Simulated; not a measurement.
# Cs2TiCl6, r2SCAN: a self-consistent calculation at fixed positions

Program: an electronic-structure code (development build), plane waves with its own PAW datasets. The cell is a known structure type with other elements put in, at an estimated volume. It was generated, and needn't be a real material.

## Input

Lengths are in Å, energies in eV and positions fractional. Keys for the starting density, mixing and convergence are left out.

```yaml
crystal:
  lattice:
    - [0.0, 5.08976, 5.08976]
    - [5.08976, 0.0, 5.08976]
    - [5.08976, 5.08976, 0.0]
  atoms:
    - { symbol: Cs, position: [0.25, 0.25, 0.25] }
    - { symbol: Cs, position: [0.75, 0.75, 0.75] }
    - { symbol: Ti, position: [0.0, 0.0, 0.0] }
    - { symbol: Cl, position: [0.2306, 0.7694, 0.2306] }
    - { symbol: Cl, position: [0.2306, 0.7694, 0.7694] }
    - { symbol: Cl, position: [0.7694, 0.2306, 0.7694] }
    - { symbol: Cl, position: [0.7694, 0.2306, 0.2306] }
    - { symbol: Cl, position: [0.2306, 0.2306, 0.7694] }
    - { symbol: Cl, position: [0.7694, 0.7694, 0.2306] }
kpoints:
  mp_grid: { grid: [3, 3, 3], shift: [0.0, 0.0, 0.0] }
magnetization:
  spin_polarized: false
scf:
  occupations: { method: gaussian, width: 0.2773 }
  lower_state_search: "off"
hamiltonian:
  pseudopotentials: { kind: paw }
  xc: r2scan
basis:
  ecutwfc: 500
```

## Result

- Free energy: -20396.7379 eV per cell, -2266.3042 eV per atom (its zero depends on the PAW datasets)
- Energy extrapolated to zero smearing: -20396.7379 eV per cell
- Valence electrons: 72
- k-points at the start of the run: 4
- Spin: not polarised

Electrons near each atom are the smooth valence density's integral over a sphere (radii in Å: Cs 1.40, Ti 1.40, Cl 1.28). The spheres may overlap, only waves up to 11 Å⁻¹ are summed, and the values aren't ionic charges.

| Atom | Electrons |
|---|---|
| Cs 1 | 6.68 |
| Cs 2 | 6.68 |
| Ti 3 | 11.01 |
| Cl 4 | 6.25 |
| Cl 5 | 6.25 |
| Cl 6 | 6.25 |
| Cl 7 | 6.25 |
| Cl 8 | 6.25 |
| Cl 9 | 6.25 |

Long-wave Fourier components of the smooth valence density, as its integral over the cell times exp(-iG·r), in electrons:

| h k l | d, Å | Re | Im |
|---|---|---|---|
| 0 0 1 | 5.877 | 14.3 | 0.00 |
| 0 1 0 | 5.877 | 14.3 | 0.00 |
| 1 0 0 | 5.877 | 14.3 | 0.00 |
| 1 1 1 | 5.877 | 14.3 | 0.00 |
| 0 1 1 | 5.090 | 9.28 | 0.00 |
| 1 0 1 | 5.090 | 9.28 | 0.00 |
| 1 1 0 | 5.090 | 9.28 | 0.00 |
| 0 1 -1 | 3.599 | 7.93 | 0.00 |
| 1 0 -1 | 3.599 | 7.93 | 0.00 |
| 1 1 2 | 3.599 | 7.93 | 0.00 |
| 1 -1 0 | 3.599 | 7.93 | 0.00 |
| 1 2 1 | 3.599 | 7.93 | 0.00 |
| 2 1 1 | 3.599 | 7.93 | 0.00 |
| 0 1 2 | 3.069 | 6.34 | 0.00 |

This state isn't known to be the ground state.
